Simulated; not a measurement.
# Mn4O8H4, PBE: a self-consistent calculation at fixed positions

Program: an electronic-structure code (development build), plane waves with its own PAW datasets. The cell is strained, with displaced atoms. It was generated, and needn't be a real material.

## Input

Lengths are in Å, energies in eV and positions fractional. Keys for the starting density, mixing and convergence are left out.

```yaml
crystal:
  lattice:
    - [10.536557, 0.037479, -0.021731]
    - [0.010087, 2.867693, -0.162138]
    - [-0.009278, -0.257185, 4.537431]
  atoms:
    - { symbol: Mn, position: [0.140368, 0.256953, 0.94714] }
    - { symbol: Mn, position: [0.357007, 0.75836, 0.442889] }
    - { symbol: Mn, position: [0.641159, 0.258303, 0.549338] }
    - { symbol: Mn, position: [0.863007, 0.741222, 0.045608] }
    - { symbol: O, position: [0.809278, 0.249633, 0.288223] }
    - { symbol: O, position: [0.6858, 0.746163, 0.803494] }
    - { symbol: O, position: [0.319709, 0.248976, 0.201468] }
    - { symbol: O, position: [0.188179, 0.749019, 0.688681] }
    - { symbol: O, position: [0.928221, 0.249302, 0.795495] }
    - { symbol: O, position: [0.5686, 0.741575, 0.307942] }
    - { symbol: O, position: [0.434024, 0.254339, 0.681525] }
    - { symbol: O, position: [0.073177, 0.747863, 0.190863] }
    - { symbol: H, position: [0.897986, 0.249392, 0.609524] }
    - { symbol: H, position: [0.605097, 0.748535, 0.097146] }
    - { symbol: H, position: [0.398112, 0.251126, 0.893205] }
    - { symbol: H, position: [0.105424, 0.735045, 0.387054] }
kpoints:
  mp_grid: { grid: [2, 6, 4], shift: [0.0, 0.5, 0.0] }
magnetization:
  spin_polarized: false
scf:
  occupations: { method: fermi_dirac }
  lower_state_search: "off"
hamiltonian:
  pseudopotentials: { kind: paw }
  xc: pbe
basis:
  ecutwfc: 420
```

## Result

- Free energy: -20194.8169 eV per cell, -1262.1761 eV per atom (its zero depends on the PAW datasets)
- Energy extrapolated to zero smearing: -20194.4624 eV per cell
- Valence electrons: 112
- k-points at the start of the run: 24
- Spin: not polarised

Electrons near each atom are the smooth valence density's integral over a sphere (radii in Å: Mn 1.40, O 0.95, H 0.66). The spheres may overlap, only waves up to 11 Å⁻¹ are summed, and the values aren't ionic charges.

| Atom | Electrons |
|---|---|
| Mn 1 | 15.27 |
| Mn 2 | 15.50 |
| Mn 3 | 15.34 |
| Mn 4 | 15.35 |
| O 5 | 5.67 |
| O 6 | 5.69 |
| O 7 | 5.71 |
| O 8 | 5.67 |
| O 9 | 5.97 |
| O 10 | 5.84 |
| O 11 | 5.84 |
| O 12 | 5.92 |
| H 13 | 1.25 |
| H 14 | 0.91 |
| H 15 | 0.91 |
| H 16 | 1.10 |

Long-wave Fourier components of the smooth valence density, as its integral over the cell times exp(-iG·r), in electrons:

| h k l | d, Å | Re | Im |
|---|---|---|---|
| 1 0 0 | 10.536 | -0.13 | -0.14 |
| 2 0 0 | 5.268 | -10.5 | -0.05 |
| 0 0 1 | 4.516 | -0.34 | -0.28 |
| 1 0 -1 | 4.156 | 32.2 | -0.31 |
| 1 0 1 | 4.145 | 30.6 | 1.62 |
| 3 0 0 | 3.512 | 0.15 | 0.33 |
| 2 0 -1 | 3.434 | -11.2 | 0.14 |
| 2 0 1 | 3.423 | 11.9 | 0.60 |
| 0 1 0 | 2.854 | -1.52 | -0.02 |
| 3 0 -1 | 2.777 | -24.6 | 0.74 |
| 3 0 1 | 2.768 | -27.0 | -1.27 |
| 1 1 0 | 2.759 | 0.31 | -0.52 |
| 1 -1 0 | 2.750 | -1.00 | -1.39 |
| 4 0 0 | 2.634 | -40.2 | 0.57 |

This state isn't known to be the ground state.
